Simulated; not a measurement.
# CrS2Li, a composed functional: a self-consistent calculation at fixed positions

Program: an electronic-structure code (development build), plane waves with its own PAW datasets. The cell is strained, with displaced atoms. It was generated, and needn't be a real material.

## Input

Lengths are in Å, energies in eV and positions fractional. Keys for the starting density, mixing and convergence are left out.

```yaml
crystal:
  lattice:
    - [1.830397, 3.042966, -0.083242]
    - [-1.746444, 2.994495, -0.068396]
    - [-0.025862, -0.152501, 6.331297]
  atoms:
    - { symbol: Cr, position: [0.977189, 0.991696, 0.005944], spin: 3.0 }
    - { symbol: S, position: [0.280477, 0.343589, 0.224391] }
    - { symbol: S, position: [0.543158, 0.654959, 0.742788] }
    - { symbol: Li, position: [0.011679, 0.959985, 0.463976] }
kpoints:
  mp_grid: { grid: [4, 4, 2], shift: [0, 0, 0] }
magnetization:
  spin_polarized: true
scf:
  occupations: { method: fermi_dirac }
hamiltonian:
  pseudopotentials: { kind: paw }
  xc:
    exchange: hjs_pbesol
    correlation: pbesol
    exx: { coeff: 0.186, omega: 0.161 }
basis:
  ecutwfc: 420
```

## Result

The hybrid ran on the mesh above. Its free energy and density were then corrected to a 6×6×3 mesh, by adding the change that a PBEsol run showed between the two meshes.

- Free energy: -5339.9802 eV per cell, -1334.9950 eV per atom (its zero depends on the PAW datasets)
- Valence electrons: 29
- k-points at the start of the run: 20
- Spin: collinear
- Total spin moment of the cell: about 3.0 μB

Electrons near each atom are the smooth valence density's integral over a sphere (radii in Å: Cr 1.40, S 1.32, Li 1.40). The spheres may overlap, only waves up to 11 Å⁻¹ are summed, and the values aren't ionic charges. The spin moments are the program's own, from other spheres that don't overlap.

| Atom | Electrons | Spin moment, μB |
|---|---|---|
| Cr 1 | 13.06 | 2.88 |
| S 2 | 5.43 | -0.08 |
| S 3 | 5.27 | -0.14 |
| Li 4 | 2.81 | 0.00 |

Long-wave Fourier components of the smooth valence density, as the integral over the cell of the density times exp(-iG·r), in electrons:

| h k l | d, Å | Re | Im |
|---|---|---|---|
| 0 0 1 | 6.325 | 10.6 | -0.92 |
| 0 0 2 | 3.163 | 5.61 | -1.08 |
| 1 0 0 | 3.113 | 8.03 | -0.86 |
| 0 1 0 | 3.040 | 8.13 | 0.93 |
| 1 1 0 | 3.015 | 9.91 | 1.51 |
| 1 0 -1 | 2.829 | 10.0 | 3.60 |
| 1 1 -1 | 2.775 | 2.81 | 0.13 |
| 0 1 -1 | 2.760 | 10.5 | 0.38 |
| 1 0 1 | 2.759 | 4.25 | -1.51 |
| 0 1 1 | 2.720 | 3.42 | -1.07 |
| 1 1 1 | 2.671 | 10.0 | 3.09 |
| 1 0 -2 | 2.255 | 10.4 | 1.47 |
| 1 1 -2 | 2.238 | 8.91 | 1.59 |
| 0 1 -2 | 2.212 | 10.3 | 0.35 |

This state isn't known to be the ground state. The atoms' spin moments are those before the correction to the finer mesh. A hybrid can settle in a wrong state on a partly filled d or f shell, so these values are doubtful.
